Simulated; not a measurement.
# NbMn3N, HSE06: a self-consistent calculation at fixed positions

Program: an electronic-structure code (development build), plane waves with its own PAW datasets. The cell is a known structure type with other elements put in, at an estimated volume. It was generated, and needn't be a real material.

## Input

Lengths are in Å, energies in eV and positions fractional. Keys for the starting density, mixing and convergence are left out.

```yaml
crystal:
  lattice:
    - [4.01717, 0.0, 0.0]
    - [0.0, 4.01717, 0.0]
    - [0.0, 0.0, 4.01717]
  atoms:
    - { symbol: Nb, position: [0.0, 0.0, 0.0] }
    - { symbol: Mn, position: [0.0, 0.5, 0.5] }
    - { symbol: Mn, position: [0.5, 0.0, 0.5] }
    - { symbol: Mn, position: [0.5, 0.5, 0.0] }
    - { symbol: "N", position: [0.5, 0.5, 0.5] }
kpoints:
  mp_grid: { grid: [3, 3, 3], shift: [0, 0, 0] }
magnetization:
  spin_polarized: false
scf:
  occupations: { method: cold, width: 0.0935 }
hamiltonian:
  pseudopotentials: { kind: paw }
  xc: hse06
basis:
  ecutwfc: 420
```

## Result

The hybrid ran on the mesh above. Its free energy and density were then corrected to a 5×5×5 mesh, by adding the change that a PBE run showed between the two meshes.

- Free energy: -16626.1505 eV per cell, -3325.2301 eV per atom (its zero depends on the PAW datasets)
- Valence electrons: 63
- k-points at the start of the run: 4
- Spin: not polarised

Electrons near each atom are the smooth valence density's integral over a sphere (radii in Å: Nb 1.40, Mn 1.40, N 1.02). The spheres may overlap, only waves up to 11 Å⁻¹ are summed, and the values aren't ionic charges.

| Atom | Electrons |
|---|---|
| Nb 1 | 11.03 |
| Mn 2 | 14.87 |
| Mn 3 | 14.87 |
| Mn 4 | 14.87 |
| N 5 | 4.98 |

Long-wave Fourier components of the smooth valence density, as its integral over the cell times exp(-iG·r), in electrons:

| h k l | d, Å | Re | Im |
|---|---|---|---|
| 0 0 1 | 4.017 | -7.22 | 0.00 |
| 0 1 0 | 4.017 | -7.22 | 0.00 |
| 1 0 0 | 4.017 | -7.22 | 0.00 |
| 0 1 1 | 2.841 | -0.77 | 0.00 |
| 0 1 -1 | 2.841 | -0.77 | 0.00 |
| 1 0 1 | 2.841 | -0.77 | 0.00 |
| 1 0 -1 | 2.841 | -0.77 | 0.00 |
| 1 1 0 | 2.841 | -0.77 | 0.00 |
| 1 -1 0 | 2.841 | -0.77 | 0.00 |
| 1 1 1 | 2.319 | 27.8 | 0.00 |
| 1 1 -1 | 2.319 | 27.8 | 0.00 |
| 1 -1 1 | 2.319 | 27.8 | 0.00 |
| 1 -1 -1 | 2.319 | 27.8 | 0.00 |
| 0 0 2 | 2.009 | 28.2 | 0.00 |

This state isn't known to be the ground state.
